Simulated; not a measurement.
# Fe2K2S4, a composed functional: a self-consistent calculation at fixed positions

Program: an electronic-structure code (development build), plane waves with its own PAW datasets. The cell matches entry 1008695 of the Crystallography Open Database, at 1.020 times its volume per atom.

## Input

Lengths are in Å, energies in eV and positions fractional. Keys for the starting density, mixing and convergence are left out.

```yaml
crystal:
  lattice:
    - [3.56447819, 5.7020578, 0.0]
    - [3.56447819, -5.7020578, 0.0]
    - [2.14258257, 0.0, -4.99901708]
  atoms:
    - { symbol: Fe, position: [0.002, 0.998, 0.75] }
    - { symbol: Fe, position: [0.998, 0.002, 0.25] }
    - { symbol: K, position: [0.359, 0.641, 0.75] }
    - { symbol: K, position: [0.641, 0.359, 0.25] }
    - { symbol: S, position: [0.295, 0.077, 0.877] }
    - { symbol: S, position: [0.923, 0.705, 0.623] }
    - { symbol: S, position: [0.705, 0.923, 0.123] }
    - { symbol: S, position: [0.077, 0.295, 0.377] }
kpoints:
  mp_grid: { grid: [3, 3, 4], shift: [0.0, 0.0, 0.5] }
magnetization:
  spin_polarized: false
scf:
  occupations: { method: fermi_dirac, width: 0.0138 }
  lower_state_search: "off"
hamiltonian:
  pseudopotentials: { kind: paw }
  xc: { exchange: { rpbe: 0.3, pbe: 0.7 }, correlation: pbe }
basis:
  ecutwfc: 420
```

## Result

- Free energy: -15659.7457 eV per cell, -1957.4682 eV per atom (its zero depends on the PAW datasets)
- Energy extrapolated to zero smearing: -15659.7416 eV per cell
- Valence electrons: 74
- k-points at the start of the run: 12
- Spin: not polarised

Electrons near each atom are the smooth valence density's integral over a sphere (radii in Å: Fe 1.40, K 1.40, S 1.32). The spheres may overlap, only waves up to 11 Å⁻¹ are summed, and the values aren't ionic charges.

| Atom | Electrons |
|---|---|
| Fe 1 | 16.16 |
| Fe 2 | 16.16 |
| K 3 | 7.82 |
| K 4 | 7.82 |
| S 5 | 5.40 |
| S 6 | 5.40 |
| S 7 | 5.40 |
| S 8 | 5.40 |

Long-wave Fourier components of the smooth valence density, as its integral over the cell times exp(-iG·r), in electrons:

| h k l | d, Å | Re | Im |
|---|---|---|---|
| 1 -1 0 | 5.702 | 29.7 | 0.00 |
| 0 1 0 | 5.681 | 25.3 | 0.00 |
| 1 0 0 | 5.681 | 25.3 | 0.00 |
| 0 1 1 | 4.615 | -6.49 | 0.00 |
| 1 0 1 | 4.615 | 6.49 | 0.00 |
| 1 -1 1 | 3.759 | -1.22 | 0.00 |
| 1 -1 -1 | 3.759 | 1.22 | 0.00 |
| 1 -2 0 | 3.288 | 31.2 | 0.00 |
| 2 -1 0 | 3.288 | 31.2 | 0.00 |
| 1 1 0 | 3.276 | 26.4 | 0.00 |
| 0 1 -1 | 3.244 | 15.7 | 0.00 |
| 1 0 -1 | 3.244 | -15.7 | 0.00 |
| 1 -2 -1 | 3.037 | -2.06 | 0.00 |
| 2 -1 1 | 3.037 | 2.06 | 0.00 |

This state isn't known to be the ground state.
